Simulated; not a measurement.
# K4Cu4O4, PBE +U: a self-consistent calculation at fixed positions

Program: an electronic-structure code (development build), plane waves with its own PAW datasets. The cell matches entry 1537408 of the Crystallography Open Database, at 0.995 times its volume per atom.

## Input

Lengths are in Å, energies in eV and positions fractional. Keys for the starting density, mixing and convergence are left out.

```yaml
crystal:
  lattice:
    - [-4.65228999, 4.65228999, 2.72548319]
    - [4.65228999, -4.65228999, 2.72548319]
    - [4.65228999, 4.65228999, -2.72548319]
  atoms:
    - { symbol: K, position: [0.25, 0.434, 0.184] }
    - { symbol: K, position: [0.566, 0.75, 0.816] }
    - { symbol: K, position: [0.25, 0.066, 0.816] }
    - { symbol: K, position: [0.934, 0.75, 0.184] }
    - { symbol: Cu, position: [0.897, 0.1, 0.497] }
    - { symbol: Cu, position: [0.9, 0.397, 0.797] }
    - { symbol: Cu, position: [0.603, 0.4, 0.503] }
    - { symbol: Cu, position: [0.6, 0.103, 0.203] }
    - { symbol: O, position: [0.75, 0.93, 0.18] }
    - { symbol: O, position: [0.07, 0.25, 0.82] }
    - { symbol: O, position: [0.75, 0.57, 0.82] }
    - { symbol: O, position: [0.43, 0.25, 0.18] }
kpoints:
  mp_grid: { grid: [4, 4, 3], shift: [0.0, 0.0, 0.0] }
magnetization:
  spin_polarized: true
scf:
  occupations: { method: fermi_dirac }
hamiltonian:
  pseudopotentials: { kind: paw }
  xc: pbe
  hubbard:
    projectors: all-electron-ortho-atomic
    sites:
      - { species: Cu, l: d, u_eff: 4.48 }
      - { species: O, l: p, u_eff: 5.9 }
basis:
  ecutwfc: 420
```

## Result

- Free energy: -34909.9840 eV per cell, -2909.1653 eV per atom (its zero depends on the PAW datasets)
- Energy extrapolated to zero smearing: -34909.9840 eV per cell
- Valence electrons: 136
- k-points at the start of the run: 26
- Spin: collinear, with every site's spin moment under 0.01 μB

Electrons near each atom are the smooth valence density's integral over a sphere (radii in Å: K 1.40, Cu 1.40, O 0.95). The spheres may overlap, only waves up to 11 Å⁻¹ are summed, and the values aren't ionic charges.

| Atom | Electrons |
|---|---|
| K 1 | 7.95 |
| K 2 | 7.95 |
| K 3 | 7.95 |
| K 4 | 7.95 |
| Cu 5 | 18.28 |
| Cu 6 | 18.28 |
| Cu 7 | 18.28 |
| Cu 8 | 18.28 |
| O 9 | 5.62 |
| O 10 | 5.62 |
| O 11 | 5.62 |
| O 12 | 5.62 |

Long-wave Fourier components of the smooth valence density, as the integral over the cell of the density times exp(-iG·r), in electrons:

| h k l | d, Å | Re | Im |
|---|---|---|---|
| 0 0 1 | 6.579 | -2.61 | 0.00 |
| 1 -1 0 | 6.579 | -2.61 | 0.00 |
| 0 1 0 | 4.703 | 0.00 | -38.4 |
| 0 1 -1 | 4.703 | 0.00 | 38.4 |
| 1 0 0 | 4.703 | 0.00 | 38.4 |
| 1 0 -1 | 4.703 | 0.00 | -38.4 |
| 1 -1 1 | 4.652 | -11.0 | 0.00 |
| 1 -1 -1 | 4.652 | -11.0 | 0.00 |
| 1 -2 0 | 3.308 | 0.00 | 8.29 |
| 1 -2 1 | 3.308 | 0.00 | -9.48 |
| 0 1 1 | 3.308 | 0.00 | -9.48 |
| 0 1 -2 | 3.308 | 0.00 | 8.29 |
| 1 0 1 | 3.308 | 0.00 | 8.29 |
| 1 0 -2 | 3.308 | 0.00 | -9.48 |

This state isn't known to be the ground state.
